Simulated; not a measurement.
# NiCl2, BLYP: a self-consistent calculation at fixed positions

Program: an electronic-structure code (development build), plane waves with its own PAW datasets. The cell matches entry 9009132 of the Crystallography Open Database, at 0.972 times its volume per atom.

## Input

Lengths are in Å, energies in eV and positions fractional. Keys for the starting density, mixing and convergence are left out.

```yaml
crystal:
  lattice:
    - [3.509387, 0.0, 0.0]
    - [-1.754694, 3.03922, 0.0]
    - [0.0, -2.026144, 5.72351]
  atoms:
    - { symbol: Ni, position: [0.0, 0.0, 0.0] }
    - { symbol: Cl, position: [0.25, 0.5, 0.75] }
    - { symbol: Cl, position: [0.75, 0.5, 0.25] }
kpoints:
  mp_grid: { grid: [6, 6, 3], shift: [0.0, 0.5, 0.5] }
magnetization:
  spin_polarized: false
scf:
  occupations: { method: fermi_dirac, width: 0.0207 }
  lower_state_search: "off"
hamiltonian:
  pseudopotentials: { kind: paw }
  xc: blyp
basis:
  ecutwfc: 420
```

## Result

- Free energy: -8018.5837 eV per cell, -2672.8612 eV per atom (its zero depends on the PAW datasets)
- Energy extrapolated to zero smearing: -8018.5757 eV per cell
- Valence electrons: 32
- k-points at the start of the run: 33
- Spin: not polarised

Electrons near each atom are the smooth valence density's integral over a sphere (radii in Å: Ni 1.38, Cl 1.28). The spheres may overlap, only waves up to 11 Å⁻¹ are summed, and the values aren't ionic charges.

| Atom | Electrons |
|---|---|
| Ni 1 | 17.24 |
| Cl 2 | 6.16 |
| Cl 3 | 6.16 |

Long-wave Fourier components of the smooth valence density, as its integral over the cell times exp(-iG·r), in electrons:

| h k l | d, Å | Re | Im |
|---|---|---|---|
| 0 0 1 | 5.723 | 16.3 | 0.00 |
| 0 1 -1 | 2.993 | 13.5 | 0.00 |
| 1 0 0 | 2.993 | 13.5 | 0.00 |
| 1 -1 0 | 2.993 | 13.5 | 0.00 |
| 1 -1 1 | 2.865 | 6.73 | 0.00 |
| 0 1 0 | 2.865 | 6.72 | 0.00 |
| 1 0 -1 | 2.865 | 6.73 | 0.00 |
| 0 0 2 | 2.862 | 6.76 | 0.00 |
| 0 1 -2 | 2.481 | 17.2 | 0.00 |
| 1 0 1 | 2.481 | 17.2 | 0.00 |
| 1 -1 -1 | 2.481 | 17.2 | 0.00 |
| 0 1 1 | 2.276 | 11.5 | 0.00 |
| 1 0 -2 | 2.276 | 11.5 | 0.00 |
| 1 -1 2 | 2.276 | 11.5 | 0.00 |

This state isn't known to be the ground state.
